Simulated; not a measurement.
# N4P4, PBE: a self-consistent calculation at fixed positions

Program: an electronic-structure code (development build), plane waves with its own PAW datasets. The cell is a known structure type with other elements put in, then strained and with its atoms displaced. It was generated, and needn't be a real material.

## Input

Lengths are in Å, energies in eV and positions fractional. Keys for the starting density, mixing and convergence are left out.

```yaml
crystal:
  lattice:
    - [3.166865, -0.015398, 0.00601]
    - [-1.596767, 2.73544, 0.024679]
    - [0.020101, 0.106918, 10.932956]
  atoms:
    - { symbol: "N", position: [0.317986, 0.661281, 0.127778] }
    - { symbol: "N", position: [0.651592, 0.32106, 0.633761] }
    - { symbol: "N", position: [0.311895, 0.65628, 0.37766] }
    - { symbol: "N", position: [0.625559, 0.305906, 0.8752] }
    - { symbol: P, position: [0.010572, 0.999346, 0.000636] }
    - { symbol: P, position: [0.015102, 0.022569, 0.491677] }
    - { symbol: P, position: [0.658175, 0.345516, 0.253716] }
    - { symbol: P, position: [0.3304, 0.665248, 0.745287] }
kpoints:
  mp_grid: { grid: [7, 7, 2], shift: [0.5, 0.0, 0.5] }
magnetization:
  spin_polarized: false
scf:
  occupations: { method: fermi_dirac }
  lower_state_search: "off"
hamiltonian:
  pseudopotentials: { kind: paw }
  xc: pbe
basis:
  ecutwfc: 420
```

## Result

- Free energy: -4547.9836 eV per cell, -568.4980 eV per atom (its zero depends on the PAW datasets)
- Energy extrapolated to zero smearing: -4547.9451 eV per cell
- Valence electrons: 40
- k-points at the start of the run: 49
- Spin: not polarised

Electrons near each atom are the smooth valence density's integral over a sphere (radii in Å: N 1.02, P 1.39). The spheres may overlap, only waves up to 11 Å⁻¹ are summed, and the values aren't ionic charges.

| Atom | Electrons |
|---|---|
| N 1 | 4.58 |
| N 2 | 4.60 |
| N 3 | 4.65 |
| N 4 | 4.59 |
| P 5 | 4.17 |
| P 6 | 4.20 |
| P 7 | 4.19 |
| P 8 | 4.25 |

Long-wave Fourier components of the smooth valence density, as its integral over the cell times exp(-iG·r), in electrons:

| h k l | d, Å | Re | Im |
|---|---|---|---|
| 0 0 1 | 10.931 | -0.14 | -0.07 |
| 0 0 2 | 5.466 | -0.47 | 0.31 |
| 0 0 3 | 3.644 | 0.49 | -0.78 |
| 1 -1 0 | 2.750 | -4.83 | -0.46 |
| 0 0 4 | 2.733 | -7.09 | 1.32 |
| 0 1 0 | 2.727 | -4.55 | -0.60 |
| 1 0 0 | 2.727 | -5.14 | -1.17 |
| 1 -1 -1 | 2.671 | -5.12 | -0.51 |
| 1 -1 1 | 2.663 | 5.40 | -0.18 |
| 0 1 1 | 2.659 | 5.80 | 0.52 |
| 1 0 1 | 2.654 | -5.50 | -1.06 |
| 1 0 -1 | 2.638 | 4.80 | 1.09 |
| 0 1 -1 | 2.634 | -5.25 | -0.64 |
| 1 -1 -2 | 2.463 | 2.67 | 0.09 |

This state isn't known to be the ground state.
